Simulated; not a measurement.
# Ba3Yb4O9, PBE: a self-consistent calculation at fixed positions

Program: an electronic-structure code (development build), plane waves with its own PAW datasets. The cell is disordered. It was generated, and needn't be a real material.

## Input

Lengths are in Å, energies in eV and positions fractional. Keys for the starting density, mixing and convergence are left out.

```yaml
crystal:
  lattice:
    - [5.674302, 0.850746, 0.023941]
    - [0.135465, 6.448522, 1.086111]
    - [-0.0262, -0.110219, 7.38458]
  atoms:
    - { symbol: Ba, position: [0.04154, 0.049698, 0.273167] }
    - { symbol: Ba, position: [0.756819, 0.330334, 0.88118] }
    - { symbol: Ba, position: [0.314048, 0.950142, 0.874444] }
    - { symbol: Yb, position: [0.043592, 0.543212, 0.540924] }
    - { symbol: Yb, position: [0.293357, 0.459003, 0.123058] }
    - { symbol: Yb, position: [0.771769, 0.664851, 0.166212] }
    - { symbol: Yb, position: [0.576188, 0.251917, 0.481292] }
    - { symbol: O, position: [0.349488, 0.922783, 0.53374] }
    - { symbol: O, position: [0.40471, 0.661941, 0.598562] }
    - { symbol: O, position: [0.343065, 0.337995, 0.749038] }
    - { symbol: O, position: [0.012686, 0.710376, 0.836761] }
    - { symbol: O, position: [0.716668, 0.000937, 0.744807] }
    - { symbol: O, position: [0.622489, 0.032509, 0.098677] }
    - { symbol: O, position: [0.664215, 0.769053, 0.6023] }
    - { symbol: O, position: [0.317762, 0.692982, 0.3403] }
    - { symbol: O, position: [0.880169, 0.931581, 0.93964] }
kpoints:
  mp_grid: { grid: [3, 3, 3], shift: [0.5, 0.5, 0.5] }
magnetization:
  spin_polarized: false
scf:
  occupations: { method: fermi_dirac }
  lower_state_search: "off"
hamiltonian:
  pseudopotentials: { kind: paw }
  xc: pbe
basis:
  ecutwfc: 420
```

## Result

- Free energy: -78124.1415 eV per cell, -4882.7588 eV per atom (its zero depends on the PAW datasets)
- Energy extrapolated to zero smearing: -78123.9201 eV per cell
- Valence electrons: 180
- k-points at the start of the run: 14
- Spin: not polarised

Electrons near each atom are the smooth valence density's integral over a sphere (radii in Å: Ba 1.40, Yb 1.40, O 0.95). The spheres may overlap, only waves up to 11 Å⁻¹ are summed, and the values aren't ionic charges.

| Atom | Electrons |
|---|---|
| Ba 1 | 7.51 |
| Ba 2 | 7.55 |
| Ba 3 | 7.53 |
| Yb 4 | 22.11 |
| Yb 5 | 22.17 |
| Yb 6 | 22.14 |
| Yb 7 | 22.07 |
| O 8 | 5.52 |
| O 9 | 5.43 |
| O 10 | 5.57 |
| O 11 | 5.47 |
| O 12 | 5.52 |
| O 13 | 5.56 |
| O 14 | 5.38 |
| O 15 | 5.53 |
| O 16 | 5.51 |

Long-wave Fourier components of the smooth valence density, as its integral over the cell times exp(-iG·r), in electrons:

| h k l | d, Å | Re | Im |
|---|---|---|---|
| 0 0 1 | 7.298 | -11.1 | -10.0 |
| 0 1 0 | 6.372 | -29.5 | 10.8 |
| 1 0 0 | 5.655 | -8.56 | 3.23 |
| 0 1 1 | 5.213 | 12.2 | 24.0 |
| 1 1 0 | 4.638 | -16.7 | 42.3 |
| 1 0 -1 | 4.531 | 6.46 | 2.42 |
| 0 1 -1 | 4.471 | 2.31 | -7.09 |
| 1 0 1 | 4.411 | 8.06 | 7.00 |
| 1 1 1 | 4.083 | -3.46 | -0.95 |
| 1 -1 0 | 3.913 | -7.78 | -4.62 |
| 1 1 -1 | 3.765 | -1.25 | -4.27 |
| 0 0 2 | 3.649 | 18.6 | -32.1 |
| 1 -1 -1 | 3.624 | 33.8 | 33.3 |
| 0 1 2 | 3.400 | 8.49 | 17.9 |

This state isn't known to be the ground state.
